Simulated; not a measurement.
# Se4In2Zn, a composed functional: a self-consistent calculation at fixed positions

Program: an electronic-structure code (development build), plane waves with its own PAW datasets. The cell matches entry 1537376 of the Crystallography Open Database, at 1.031 times its volume per atom.

## Input

Lengths are in Å, energies in eV and positions fractional. Keys for the starting density, mixing and convergence are left out.

```yaml
crystal:
  lattice:
    - [0.0, 5.769825, 0.0]
    - [5.769825, 0.0, 0.0]
    - [2.884913, 2.884913, -5.768815]
  atoms:
    - { symbol: Se, position: [0.35, 0.39, 0.74] }
    - { symbol: Se, position: [0.61, 0.09, 0.26] }
    - { symbol: Se, position: [0.91, 0.87, 0.74] }
    - { symbol: Se, position: [0.13, 0.65, 0.26] }
    - { symbol: In, position: [0.75, 0.25, 0.5] }
    - { symbol: Zn, position: [0.0, 0.0, 0.0] }
    - { symbol: In, position: [0.5, 0.5, 0.0] }
kpoints:
  mp_grid: { grid: [4, 4, 3], shift: [0.0, 0.0, 0.0] }
magnetization:
  spin_polarized: false
scf:
  occupations: { method: fermi_dirac }
  lower_state_search: "off"
hamiltonian:
  pseudopotentials: { kind: paw }
  xc: { exchange: r2scan, correlation: pbe }
basis:
  ecutwfc: 500
```

## Result

- Free energy: -36464.2125 eV per cell, -5209.1732 eV per atom (its zero depends on the PAW datasets)
- Energy extrapolated to zero smearing: -36464.2125 eV per cell
- Valence electrons: 102
- k-points at the start of the run: 26
- Spin: not polarised

Electrons near each atom are the smooth valence density's integral over a sphere (radii in Å: Se 1.40, In 1.40, Zn 1.40). The spheres may overlap, only waves up to 11 Å⁻¹ are summed, and the values aren't ionic charges.

| Atom | Electrons |
|---|---|
| Se 1 | 15.11 |
| Se 2 | 15.11 |
| Se 3 | 15.11 |
| Se 4 | 15.11 |
| In 5 | 11.41 |
| Zn 6 | 11.27 |
| In 7 | 11.42 |

Long-wave Fourier components of the smooth valence density, as its integral over the cell times exp(-iG·r), in electrons:

| h k l | d, Å | Re | Im |
|---|---|---|---|
| 0 0 1 | 5.769 | 7.03 | 0.00 |
| 0 1 0 | 5.160 | 2.35 | -5.26 |
| 0 1 1 | 5.160 | 2.35 | 5.26 |
| 1 0 0 | 5.160 | 2.35 | 5.26 |
| 1 0 1 | 5.160 | 2.35 | -5.26 |
| 1 1 1 | 4.080 | 8.90 | 0.00 |
| 1 -1 0 | 4.080 | 8.90 | 0.00 |
| 1 1 2 | 3.331 | 25.3 | -45.6 |
| 1 1 0 | 3.331 | 25.3 | 45.6 |
| 1 -1 1 | 3.331 | 25.3 | 45.6 |
| 1 -1 -1 | 3.331 | 25.3 | -45.6 |
| 0 1 2 | 3.200 | -1.37 | -11.4 |
| 1 0 2 | 3.200 | -1.37 | 11.4 |
| 0 1 -1 | 3.200 | -1.37 | 11.4 |

This state isn't known to be the ground state.
